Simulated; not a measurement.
# Te2AgSb, PBE: a self-consistent calculation at fixed positions

Program: an electronic-structure code (development build), plane waves with its own PAW datasets. The cell is a crystal's, with a point defect. It was generated, and needn't be a real material.

## Input

Lengths are in Å, energies in eV and positions fractional. Keys for the starting density, mixing and convergence are left out.

```yaml
crystal:
  lattice:
    - [4.112494, -0.063105, 0.174081]
    - [-2.110898, 3.851085, -0.167076]
    - [-1.790187, 1.15381, 7.095138]
  atoms:
    - { symbol: Te, position: [0.178111, 0.748459, 0.816418] }
    - { symbol: Ag, position: [0.731351, 0.173948, 0.223463] }
    - { symbol: Te, position: [0.442055, 0.4809, 0.481639] }
    - { symbol: Sb, position: [0.991909, 0.947004, 0.981188] }
kpoints:
  mp_grid: { grid: [5, 5, 3], shift: [0.0, 0.0, 0.0] }
magnetization:
  spin_polarized: false
scf:
  occupations: { method: fermi_dirac }
  lower_state_search: "off"
hamiltonian:
  pseudopotentials: { kind: paw }
  xc: pbe
basis:
  ecutwfc: 420
```

## Result

- Free energy: -28029.4820 eV per cell, -7007.3705 eV per atom (its zero depends on the PAW datasets)
- Energy extrapolated to zero smearing: -28029.4326 eV per cell
- Valence electrons: 66
- k-points at the start of the run: 38
- Spin: not polarised

Electrons near each atom are the smooth valence density's integral over a sphere (radii in Å: Te 1.40, Ag 1.40, Sb 1.40). The spheres may overlap, only waves up to 11 Å⁻¹ are summed, and the values aren't ionic charges.

| Atom | Electrons |
|---|---|
| Te 1 | 14.59 |
| Ag 2 | 17.93 |
| Te 3 | 13.96 |
| Sb 4 | 13.70 |

Long-wave Fourier components of the smooth valence density, as the integral over the cell of the density times exp(-iG·r), in electrons:

| h k l | d, Å | Re | Im |
|---|---|---|---|
| 0 0 1 | 7.186 | 7.69 | -4.34 |
| 0 1 0 | 3.784 | 5.41 | 0.34 |
| 0 0 2 | 3.593 | -0.20 | 8.18 |
| 1 -1 0 | 3.561 | -2.75 | 0.15 |
| 1 0 0 | 3.554 | 3.08 | 1.04 |
| 0 1 1 | 3.553 | -1.56 | 2.68 |
| 1 -1 -1 | 3.550 | -16.5 | -10.4 |
| 1 0 -1 | 3.340 | -0.58 | -5.28 |
| 0 1 -1 | 3.175 | 40.3 | 10.1 |
| 1 0 1 | 3.051 | 39.1 | 9.80 |
| 1 -1 1 | 2.922 | 2.63 | -1.65 |
| 1 -1 -2 | 2.904 | 28.5 | -3.32 |
| 0 1 2 | 2.802 | -16.4 | 3.79 |
| 1 0 -2 | 2.684 | -11.0 | -11.6 |

This state isn't known to be the ground state.
